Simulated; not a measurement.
# Fe2Si2O6, r2SCANh: a self-consistent calculation at fixed positions

Program: an electronic-structure code (development build), plane waves with its own PAW datasets. The cell is strained, with displaced atoms. It was generated, and needn't be a real material.

## Input

Lengths are in Å, energies in eV and positions fractional. Keys for the starting density, mixing and convergence are left out.

```yaml
crystal:
  lattice:
    - [-0.069957, 5.520652, 0.127511]
    - [5.027622, -2.824702, -0.093596]
    - [0.014769, -0.058076, -2.655567]
  atoms:
    - { symbol: Fe, position: [0.527452, 0.517668, 0.976525] }
    - { symbol: Fe, position: [0.014286, 0.505535, 0.998983] }
    - { symbol: Si, position: [0.032133, 0.002487, 0.043882] }
    - { symbol: Si, position: [0.450292, 0.989079, 0.512246] }
    - { symbol: O, position: [0.709725, 0.034451, 0.01429] }
    - { symbol: O, position: [0.284223, 0.021409, 0.004416] }
    - { symbol: O, position: [0.319901, 0.698553, 0.433547] }
    - { symbol: O, position: [0.660428, 0.333497, 0.468773] }
    - { symbol: O, position: [0.091922, 0.197397, 0.472665] }
    - { symbol: O, position: [0.871798, 0.762055, 0.472283] }
kpoints:
  mp_grid: { grid: [2, 2, 4], shift: [0, 0, 0] }
magnetization:
  spin_polarized: false
scf:
  occupations: { method: fermi_dirac }
hamiltonian:
  pseudopotentials: { kind: paw }
  xc: r2scanh
basis:
  ecutwfc: 500
```

## Result

The hybrid ran on the mesh above. Its free energy and density were then corrected to a 4×4×7 mesh, by adding the change that an r2SCAN run showed between the two meshes.

- Free energy: -13650.3714 eV per cell, -1365.0371 eV per atom (its zero depends on the PAW datasets)
- Valence electrons: 76
- k-points at the start of the run: 12
- Spin: not polarised

Electrons near each atom are the smooth valence density's integral over a sphere (radii in Å: Fe 1.40, Si 1.40, O 0.95). The spheres may overlap, only waves up to 11 Å⁻¹ are summed, and the values aren't ionic charges.

| Atom | Electrons |
|---|---|
| Fe 1 | 15.67 |
| Fe 2 | 15.90 |
| Si 3 | 9.61 |
| Si 4 | 8.35 |
| O 5 | 5.98 |
| O 6 | 6.48 |
| O 7 | 6.12 |
| O 8 | 5.90 |
| O 9 | 6.12 |
| O 10 | 6.01 |

Long-wave Fourier components of the smooth valence density, as the integral over the cell of the density times exp(-iG·r), in electrons:

| h k l | d, Å | Re | Im |
|---|---|---|---|
| 0 1 0 | 4.991 | -14.5 | 0.92 |
| 1 -1 0 | 4.880 | -0.84 | -2.67 |
| 1 0 0 | 4.777 | 0.83 | 0.70 |
| 1 -2 0 | 2.881 | 1.84 | 0.92 |
| 1 1 0 | 2.818 | 2.75 | -3.21 |
| 2 -1 0 | 2.758 | -10.6 | 5.30 |
| 0 0 1 | 2.653 | 13.2 | -3.07 |
| 0 2 0 | 2.496 | 16.3 | -6.41 |
| 2 -2 0 | 2.440 | 14.3 | -5.68 |
| 2 0 0 | 2.388 | 10.2 | -5.61 |
| 1 -1 -1 | 2.376 | -3.62 | -1.39 |
| 1 0 -1 | 2.353 | -2.41 | 1.48 |
| 0 1 1 | 2.353 | -9.83 | -1.66 |
| 0 1 -1 | 2.333 | -11.0 | 1.25 |

This state isn't known to be the ground state. Spin polarisation was switched off, and a magnetic state may lie much lower.
